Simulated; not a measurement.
# Hf2V4, PBEsol with spin-orbit coupling: a self-consistent calculation at fixed positions

Program: an electronic-structure code (development build), plane waves with its own PAW datasets. The cell is strained, with displaced atoms. It was generated, and needn't be a real material.

## Input

Lengths are in Å, energies in eV and positions fractional. Keys for the starting density, mixing and convergence are left out.

```yaml
crystal:
  lattice:
    - [0.006391, 3.610881, 3.601841]
    - [3.618073, -0.029004, 3.637236]
    - [3.617668, 3.645872, -0.028599]
  atoms:
    - { symbol: Hf, position: [0.012617, 0.931478, 0.049126] }
    - { symbol: Hf, position: [0.289015, 0.183988, 0.224835] }
    - { symbol: V, position: [0.602614, 0.597446, 0.653754], spin: 2, spin_axis: [0.70434, 0.70984, -0.00557] }
    - { symbol: V, position: [0.15282, 0.557576, 0.649542], spin: 2, spin_axis: [0.70434, 0.70984, -0.00557] }
    - { symbol: V, position: [0.618415, 0.63803, 0.106858], spin: 2, spin_axis: [0.70434, 0.70984, -0.00557] }
    - { symbol: V, position: [0.6493, 0.079602, 0.552035], spin: 2, spin_axis: [0.70434, 0.70984, -0.00557] }
kpoints:
  mp_grid: { grid: [4, 4, 4], shift: [0.0, 0.0, 0.5] }
magnetization:
  noncollinear: true
  spin_orbit: true
scf:
  occupations: { method: fermi_dirac }
hamiltonian:
  pseudopotentials: { kind: paw_fr }
  xc: pbesol
basis:
  ecutwfc: 420
```

## Result

- Free energy: -42772.9293 eV per cell, -7128.8215 eV per atom (its zero depends on the PAW datasets)
- Energy extrapolated to zero smearing: -42772.7764 eV per cell
- Valence electrons: 104
- k-points at the start of the run: 64
- Spin: spinor wavefunctions, with every site's spin moment under 0.01 μB

Electrons near each atom are the smooth valence density's integral over a sphere (radii in Å: Hf 1.40, V 1.40). The spheres may overlap, only waves up to 11 Å⁻¹ are summed, and the values aren't ionic charges.

| Atom | Electrons |
|---|---|
| Hf 1 | 24.21 |
| Hf 2 | 24.18 |
| V 3 | 12.58 |
| V 4 | 12.50 |
| V 5 | 12.56 |
| V 6 | 12.60 |

Long-wave Fourier components of the smooth valence density, as its integral over the cell times exp(-iG·r), in electrons:

| h k l | d, Å | Re | Im |
|---|---|---|---|
| 0 1 0 | 4.217 | 11.8 | 2.08 |
| 0 0 1 | 4.216 | 9.62 | -13.4 |
| 1 1 1 | 4.172 | 5.16 | 3.07 |
| 1 0 0 | 4.162 | -0.20 | -8.93 |
| 1 0 1 | 3.643 | 2.74 | -5.88 |
| 1 1 0 | 3.633 | -1.96 | 3.51 |
| 0 1 1 | 3.615 | -1.34 | -10.3 |
| 0 1 -1 | 2.595 | 25.3 | 23.8 |
| 1 1 2 | 2.568 | 25.1 | 8.09 |
| 1 2 1 | 2.565 | 27.2 | 13.2 |
| 1 -1 0 | 2.564 | 27.6 | -9.09 |
| 1 0 -1 | 2.560 | 27.6 | -3.75 |
| 2 1 1 | 2.550 | 30.3 | 3.28 |
| 1 0 2 | 2.206 | 12.0 | 18.1 |

This state isn't known to be the ground state.
